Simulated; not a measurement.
# O6AuGd3, LDA: a self-consistent calculation at fixed positions

Program: an electronic-structure code (development build), plane waves with its own PAW datasets. The cell is strained, with displaced atoms. It was generated, and needn't be a real material.

## Input

Lengths are in Å, energies in eV and positions fractional. Keys for the starting density, mixing and convergence are left out.

```yaml
crystal:
  lattice:
    - [3.662442, 0.006514, -0.009477]
    - [-0.09414, 5.588555, 0.011635]
    - [-1.589461, -0.080812, 6.934667]
  atoms:
    - { symbol: O, position: [0.154552, 0.802397, 0.80498] }
    - { symbol: O, position: [0.86927, 0.202482, 0.186695] }
    - { symbol: Au, position: [0.026689, 0.995081, 0.0147] }
    - { symbol: Gd, position: [0.054756, 0.012134, 0.51431] }
    - { symbol: O, position: [0.159781, 0.307485, 0.88158] }
    - { symbol: O, position: [0.817924, 0.689858, 0.106762] }
    - { symbol: Gd, position: [0.397995, 0.451085, 0.227066] }
    - { symbol: Gd, position: [0.621949, 0.521461, 0.766063] }
    - { symbol: O, position: [0.51057, 0.74854, 0.476497] }
    - { symbol: O, position: [0.48776, 0.267168, 0.510135] }
kpoints:
  mp_grid: { grid: [5, 3, 3], shift: [0.0, 0.5, 0.0] }
magnetization:
  spin_polarized: false
scf:
  occupations: { method: fermi_dirac }
  lower_state_search: "off"
hamiltonian:
  pseudopotentials: { kind: paw }
  xc: lda
basis:
  ecutwfc: 420
```

## Result

- Free energy: -43567.2493 eV per cell, -4356.7249 eV per atom (its zero depends on the PAW datasets)
- Energy extrapolated to zero smearing: -43566.0703 eV per cell
- Valence electrons: 109
- k-points at the start of the run: 23
- Spin: not polarised

Electrons near each atom are the smooth valence density's integral over a sphere (radii in Å: O 0.95, Au 1.40, Gd 1.40). The spheres may overlap, only waves up to 11 Å⁻¹ are summed, and the values aren't ionic charges.

| Atom | Electrons |
|---|---|
| O 1 | 5.65 |
| O 2 | 5.73 |
| Au 3 | 18.34 |
| Gd 4 | 15.93 |
| O 5 | 5.60 |
| O 6 | 5.59 |
| Gd 7 | 15.95 |
| Gd 8 | 15.91 |
| O 9 | 5.59 |
| O 10 | 5.69 |

Long-wave Fourier components of the smooth valence density, as its integral over the cell times exp(-iG·r), in electrons:

| h k l | d, Å | Re | Im |
|---|---|---|---|
| 0 0 1 | 6.931 | 6.55 | -0.13 |
| 0 1 0 | 5.588 | 0.84 | -3.13 |
| 0 1 -1 | 4.370 | 4.53 | 1.66 |
| 0 1 1 | 4.331 | -10.5 | 0.38 |
| 1 0 0 | 3.567 | 6.74 | -5.29 |
| 1 0 -1 | 3.511 | 17.3 | 0.95 |
| 0 0 2 | 3.465 | 5.39 | -4.91 |
| 1 -1 0 | 3.030 | 42.2 | -7.15 |
| 1 -1 -1 | 2.989 | -8.28 | 2.81 |
| 1 1 0 | 2.984 | 32.8 | -7.00 |
| 1 1 -1 | 2.957 | -13.9 | 1.68 |
| 0 1 -2 | 2.957 | 38.6 | 4.54 |
| 0 1 2 | 2.933 | 37.0 | -1.75 |
| 1 0 1 | 2.915 | 11.8 | 2.95 |

This state isn't known to be the ground state.
